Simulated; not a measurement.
# Sr2OsBr, a composed functional: a self-consistent calculation at fixed positions

Program: an electronic-structure code (development build), plane waves with its own PAW datasets. The cell is a known structure type with other elements put in, at an estimated volume. It was generated, and needn't be a real material.

## Input

Lengths are in Å, energies in eV and positions fractional. Keys for the starting density, mixing and convergence are left out.

```yaml
crystal:
  lattice:
    - [3.986704, 0.0, 0.0]
    - [-1.993352, 3.452588, 0.0]
    - [0.0, -2.301722, 7.379852]
  atoms:
    - { symbol: Sr, position: [0.2277, 0.4554, 0.6831] }
    - { symbol: Sr, position: [0.7723, 0.5446, 0.3169] }
    - { symbol: Os, position: [0.5, 0.0, 0.5] }
    - { symbol: Br, position: [0.0, 0.0, 0.0] }
kpoints:
  mp_grid: { grid: [3, 3, 2], shift: [0, 0, 0] }
magnetization:
  spin_polarized: false
scf:
  occupations: { method: fermi_dirac, width: 0.0418 }
hamiltonian:
  pseudopotentials: { kind: paw }
  xc: { preset: r2scan0, exx: 0.308 }
basis:
  ecutwfc: 500
```

## Result

The hybrid ran on the mesh above. Its free energy and density were then corrected to a 5×6×3 mesh, by adding the change that an r2SCAN run showed between the two meshes.

- Free energy: -21292.4318 eV per cell, -5323.1079 eV per atom (its zero depends on the PAW datasets)
- Valence electrons: 43
- k-points at the start of the run: 8
- Spin: not polarised

Electrons near each atom are the smooth valence density's integral over a sphere (radii in Å: Sr 1.40, Os 1.40, Br 1.40). The spheres may overlap, only waves up to 11 Å⁻¹ are summed, and the values aren't ionic charges.

| Atom | Electrons |
|---|---|
| Sr 1 | 8.38 |
| Sr 2 | 8.38 |
| Os 3 | 15.30 |
| Br 4 | 6.15 |

Long-wave Fourier components of the smooth valence density, as its integral over the cell times exp(-iG·r), in electrons:

| h k l | d, Å | Re | Im |
|---|---|---|---|
| 0 0 1 | 7.380 | -15.5 | 0.00 |
| 0 0 2 | 3.690 | 7.53 | 0.00 |
| 0 1 -1 | 3.411 | -5.41 | 0.00 |
| 1 0 0 | 3.411 | -5.40 | 0.00 |
| 1 -1 0 | 3.411 | -5.40 | 0.00 |
| 0 1 0 | 3.296 | 3.61 | 0.00 |
| 1 0 -1 | 3.296 | 3.61 | 0.00 |
| 1 -1 1 | 3.296 | 3.61 | 0.00 |
| 0 1 -2 | 2.929 | 19.5 | 0.00 |
| 1 0 1 | 2.929 | 19.4 | 0.00 |
| 1 -1 -1 | 2.929 | 19.4 | 0.00 |
| 0 1 1 | 2.723 | -0.65 | 0.00 |
| 1 0 -2 | 2.723 | -0.66 | 0.00 |
| 1 -1 2 | 2.723 | -0.66 | 0.00 |

This state isn't known to be the ground state.
